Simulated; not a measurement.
# S2CuSc, revPBE with spin-orbit coupling: a self-consistent calculation at fixed positions

Program: an electronic-structure code (development build), plane waves with its own PAW datasets. The cell matches entry 1527295 of the Crystallography Open Database, at 0.989 times its volume per atom.

## Input

Lengths are in Å, energies in eV and positions fractional. Keys for the starting density, mixing and convergence are left out.

```yaml
crystal:
  lattice:
    - [1.859586, 3.220895, 0.0]
    - [-1.859586, 3.220895, 0.0]
    - [0.0, 0.0, 6.074925]
  atoms:
    - { symbol: S, position: [0.3333, 0.3334, 0.776] }
    - { symbol: S, position: [0.6667, 0.6666, 0.2542] }
    - { symbol: Cu, position: [0.3333, 0.3334, 0.4126], spin: 1, spin_axis: [0.0, 0.0, 1.0] }
    - { symbol: Sc, position: [0.0, 0.0, 0.0] }
kpoints:
  mp_grid: { grid: [6, 6, 3], shift: [0.0, 0.0, 0.0] }
magnetization:
  noncollinear: true
  spin_orbit: true
scf:
  occupations: { method: fermi_dirac }
hamiltonian:
  pseudopotentials: { kind: paw_fr }
  xc: revpbe
basis:
  ecutwfc: 420
```

## Result

- Free energy: -10582.3798 eV per cell, -2645.5950 eV per atom (its zero depends on the PAW datasets)
- Energy extrapolated to zero smearing: -10582.3793 eV per cell
- Valence electrons: 42
- k-points at the start of the run: 57
- Spin: spinor wavefunctions, with every site's spin moment under 0.01 μB

Electrons near each atom are the smooth valence density's integral over a sphere (radii in Å: S 1.32, Cu 1.40, Sc 1.40). The spheres may overlap, only waves up to 11 Å⁻¹ are summed, and the values aren't ionic charges.

| Atom | Electrons |
|---|---|
| S 1 | 5.53 |
| S 2 | 5.54 |
| Cu 3 | 18.75 |
| Sc 4 | 9.59 |

Long-wave Fourier components of the smooth valence density, as its integral over the cell times exp(-iG·r), in electrons:

| h k l | d, Å | Re | Im |
|---|---|---|---|
| 0 0 1 | 6.075 | -5.11 | -9.18 |
| 0 1 0 | 3.221 | -3.86 | -13.0 |
| 1 1 0 | 3.221 | -3.85 | 13.0 |
| 1 0 0 | 3.221 | -3.85 | -13.0 |
| 0 0 2 | 3.038 | 7.76 | 14.1 |
| 0 1 1 | 2.846 | 9.59 | 13.8 |
| 0 1 -1 | 2.846 | 14.1 | 6.36 |
| 1 1 1 | 2.846 | 14.1 | -6.37 |
| 1 1 -1 | 2.846 | 9.58 | -13.8 |
| 1 0 1 | 2.846 | 9.58 | 13.8 |
| 1 0 -1 | 2.846 | 14.1 | 6.37 |
| 0 1 2 | 2.210 | 12.9 | -10.6 |
| 0 1 -2 | 2.210 | -6.81 | 0.80 |
| 1 1 2 | 2.210 | -6.81 | -0.80 |

This state isn't known to be the ground state.
